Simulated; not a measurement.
# Ge3Au, a composed functional: a self-consistent calculation at fixed positions

Program: an electronic-structure code (development build), plane waves with its own PAW datasets. The cell is a known structure type with other elements put in, at an estimated volume. It was generated, and needn't be a real material.

## Input

Lengths are in Å, energies in eV and positions fractional. Keys for the starting density, mixing and convergence are left out.

```yaml
crystal:
  lattice:
    - [-2.70401, 2.70401, 2.70401]
    - [2.70401, -2.70401, 2.70401]
    - [2.70401, 2.70401, -2.70401]
  atoms:
    - { symbol: Ge, position: [0.0, 0.5, 0.5] }
    - { symbol: Ge, position: [0.5, 0.0, 0.5] }
    - { symbol: Ge, position: [0.5, 0.5, 0.0] }
    - { symbol: Au, position: [0.0, 0.0, 0.0] }
kpoints:
  mp_grid: { grid: [3, 3, 3], shift: [0, 0, 0] }
magnetization:
  spin_polarized: false
scf:
  occupations: { method: fermi_dirac }
hamiltonian:
  pseudopotentials: { kind: paw }
  xc: { preset: r2scan0, exx: 0.188 }
basis:
  ecutwfc: 500
```

## Result

The hybrid ran on the mesh above. Its free energy and density were then corrected to a 5×5×5 mesh, by adding the change that an r2SCAN run showed between the two meshes.

- Free energy: -26066.6024 eV per cell, -6516.6506 eV per atom (its zero depends on the PAW datasets)
- Valence electrons: 61
- k-points at the start of the run: 4
- Spin: not polarised

Electrons near each atom are the smooth valence density's integral over a sphere (radii in Å: Ge 1.40, Au 1.40). The spheres may overlap, only waves up to 11 Å⁻¹ are summed, and the values aren't ionic charges.

| Atom | Electrons |
|---|---|
| Ge 1 | 12.87 |
| Ge 2 | 12.87 |
| Ge 3 | 12.87 |
| Au 4 | 18.04 |

Long-wave Fourier components of the smooth valence density, as its integral over the cell times exp(-iG·r), in electrons:

| h k l | d, Å | Re | Im |
|---|---|---|---|
| 0 0 1 | 3.824 | 3.10 | 0.00 |
| 0 1 0 | 3.824 | 3.10 | 0.00 |
| 0 1 -1 | 3.824 | 3.10 | 0.00 |
| 1 0 0 | 3.824 | 3.10 | 0.00 |
| 1 0 -1 | 3.824 | 3.10 | 0.00 |
| 1 -1 0 | 3.824 | 3.10 | 0.00 |
| 1 1 -1 | 2.704 | 37.7 | 0.00 |
| 1 -1 1 | 2.704 | 37.7 | 0.00 |
| 1 -1 -1 | 2.704 | 37.7 | 0.00 |
| 2 -1 -1 | 2.208 | 0.41 | 0.00 |
| 1 1 -2 | 2.208 | 0.41 | 0.00 |
| 2 0 -1 | 2.208 | 0.41 | 0.00 |
| 2 -1 0 | 2.208 | 0.41 | 0.00 |
| 0 1 1 | 2.208 | 0.41 | 0.00 |

This state isn't known to be the ground state.
